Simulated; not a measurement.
# PtK2Cl6, r2SCAN: a self-consistent calculation at fixed positions

Program: an electronic-structure code (development build), plane waves with its own PAW datasets. The cell matches entry 2105520 of the Crystallography Open Database, at 0.993 times its volume per atom.

## Input

Lengths are in Å, energies in eV and positions fractional. Keys for the starting density, mixing and convergence are left out.

```yaml
crystal:
  lattice:
    - [0.0, 4.87873333, 4.87873333]
    - [4.87873333, 0.0, 4.87873333]
    - [4.87873333, 4.87873333, 0.0]
  atoms:
    - { symbol: Pt, position: [0.0, 0.0, 0.0] }
    - { symbol: K, position: [0.25, 0.25, 0.25] }
    - { symbol: K, position: [0.75, 0.75, 0.75] }
    - { symbol: Cl, position: [0.76346, 0.23654, 0.23654] }
    - { symbol: Cl, position: [0.23654, 0.76346, 0.23654] }
    - { symbol: Cl, position: [0.23654, 0.76346, 0.76346] }
    - { symbol: Cl, position: [0.76346, 0.23654, 0.76346] }
    - { symbol: Cl, position: [0.23654, 0.23654, 0.76346] }
    - { symbol: Cl, position: [0.76346, 0.76346, 0.23654] }
kpoints:
  mp_grid: { grid: [3, 3, 3], shift: [0.0, 0.0, 0.0] }
magnetization:
  spin_polarized: false
scf:
  occupations: { method: fermi_dirac }
  lower_state_search: "off"
hamiltonian:
  pseudopotentials: { kind: paw }
  xc: r2scan
basis:
  ecutwfc: 500
```

## Result

- Free energy: -22135.9699 eV per cell, -2459.5522 eV per atom (its zero depends on the PAW datasets)
- Energy extrapolated to zero smearing: -22135.9699 eV per cell
- Valence electrons: 78
- k-points at the start of the run: 4
- Spin: not polarised

Electrons near each atom are the smooth valence density's integral over a sphere (radii in Å: Pt 1.40, K 1.40, Cl 1.28). The spheres may overlap, only waves up to 11 Å⁻¹ are summed, and the values aren't ionic charges.

| Atom | Electrons |
|---|---|
| Pt 1 | 17.25 |
| K 2 | 7.79 |
| K 3 | 7.79 |
| Cl 4 | 6.26 |
| Cl 5 | 6.26 |
| Cl 6 | 6.26 |
| Cl 7 | 6.26 |
| Cl 8 | 6.26 |
| Cl 9 | 6.26 |

Long-wave Fourier components of the smooth valence density, as its integral over the cell times exp(-iG·r), in electrons:

| h k l | d, Å | Re | Im |
|---|---|---|---|
| 0 0 1 | 5.633 | 18.2 | 0.00 |
| 0 1 0 | 5.633 | 18.2 | 0.00 |
| 1 0 0 | 5.633 | 18.2 | 0.00 |
| 1 1 1 | 5.633 | 18.2 | 0.00 |
| 0 1 1 | 4.879 | 11.6 | 0.00 |
| 1 0 1 | 4.879 | 11.6 | 0.00 |
| 1 1 0 | 4.879 | 11.6 | 0.00 |
| 0 1 -1 | 3.450 | 15.0 | 0.00 |
| 1 0 -1 | 3.450 | 15.0 | 0.00 |
| 1 1 2 | 3.450 | 15.0 | 0.00 |
| 1 2 1 | 3.450 | 15.0 | 0.00 |
| 1 -1 0 | 3.450 | 15.0 | 0.00 |
| 2 1 1 | 3.450 | 15.0 | 0.00 |
| 0 1 2 | 2.942 | 9.96 | 0.00 |

This state isn't known to be the ground state.
